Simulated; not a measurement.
# Ti4Pd4, PBE: a self-consistent calculation at fixed positions

Program: an electronic-structure code (development build), plane waves with its own PAW datasets. The cell is strained, with displaced atoms. It was generated, and needn't be a real material.

## Input

Lengths are in Å, energies in eV and positions fractional. Keys for the starting density, mixing and convergence are left out.

```yaml
crystal:
  lattice:
    - [3.110325, 3.177315, -3.182103]
    - [-3.174661, 3.226603, 3.167056]
    - [3.10437, -0.039691, 3.136457]
  atoms:
    - { symbol: Ti, position: [0.245735, 0.248462, 0.509857] }
    - { symbol: Ti, position: [0.75584, 0.74935, 0.511067] }
    - { symbol: Ti, position: [0.496393, 0.000142, 0.004379] }
    - { symbol: Ti, position: [0.992892, 0.488658, 0.001498] }
    - { symbol: Pd, position: [0.004945, 0.002924, 0.004542] }
    - { symbol: Pd, position: [0.488028, 0.496765, 0.014865] }
    - { symbol: Pd, position: [0.751331, 0.25142, 0.503896] }
    - { symbol: Pd, position: [0.248248, 0.755699, 0.509808] }
kpoints:
  mp_grid: { grid: [4, 4, 4], shift: [0.5, 0.0, 0.5] }
magnetization:
  spin_polarized: false
scf:
  occupations: { method: fermi_dirac }
  lower_state_search: "off"
hamiltonian:
  pseudopotentials: { kind: paw }
  xc: pbe
basis:
  ecutwfc: 420
```

## Result

- Free energy: -37893.9482 eV per cell, -4736.7435 eV per atom (its zero depends on the PAW datasets)
- Energy extrapolated to zero smearing: -37893.7431 eV per cell
- Valence electrons: 120
- k-points at the start of the run: 32
- Spin: not polarised

Electrons near each atom are the smooth valence density's integral over a sphere (radii in Å: Ti 1.40, Pd 1.40). The spheres may overlap, only waves up to 11 Å⁻¹ are summed, and the values aren't ionic charges.

| Atom | Electrons |
|---|---|
| Ti 1 | 10.91 |
| Ti 2 | 10.87 |
| Ti 3 | 10.88 |
| Ti 4 | 10.90 |
| Pd 5 | 17.46 |
| Pd 6 | 17.44 |
| Pd 7 | 17.46 |
| Pd 8 | 17.44 |

Long-wave Fourier components of the smooth valence density, as its integral over the cell times exp(-iG·r), in electrons:

| h k l | d, Å | Re | Im |
|---|---|---|---|
| 0 1 0 | 5.232 | 0.49 | -1.33 |
| 1 0 0 | 5.177 | 0.96 | -1.43 |
| 1 -1 0 | 4.466 | -0.01 | -0.27 |
| 0 0 1 | 4.412 | 0.00 | 0.36 |
| 1 0 -1 | 3.393 | -0.99 | -2.20 |
| 0 1 -1 | 3.387 | 0.25 | -1.75 |
| 0 1 1 | 3.359 | -0.89 | -0.33 |
| 1 0 1 | 3.325 | -0.36 | -0.17 |
| 1 1 0 | 3.201 | 18.4 | -1.05 |
| 1 -1 -1 | 3.155 | 18.0 | 2.54 |
| 1 -1 1 | 3.123 | 18.1 | 0.04 |
| 1 -2 0 | 2.712 | -1.16 | -1.15 |
| 2 -1 0 | 2.689 | 0.18 | -1.68 |
| 0 2 0 | 2.616 | -0.05 | 1.70 |

This state isn't known to be the ground state.
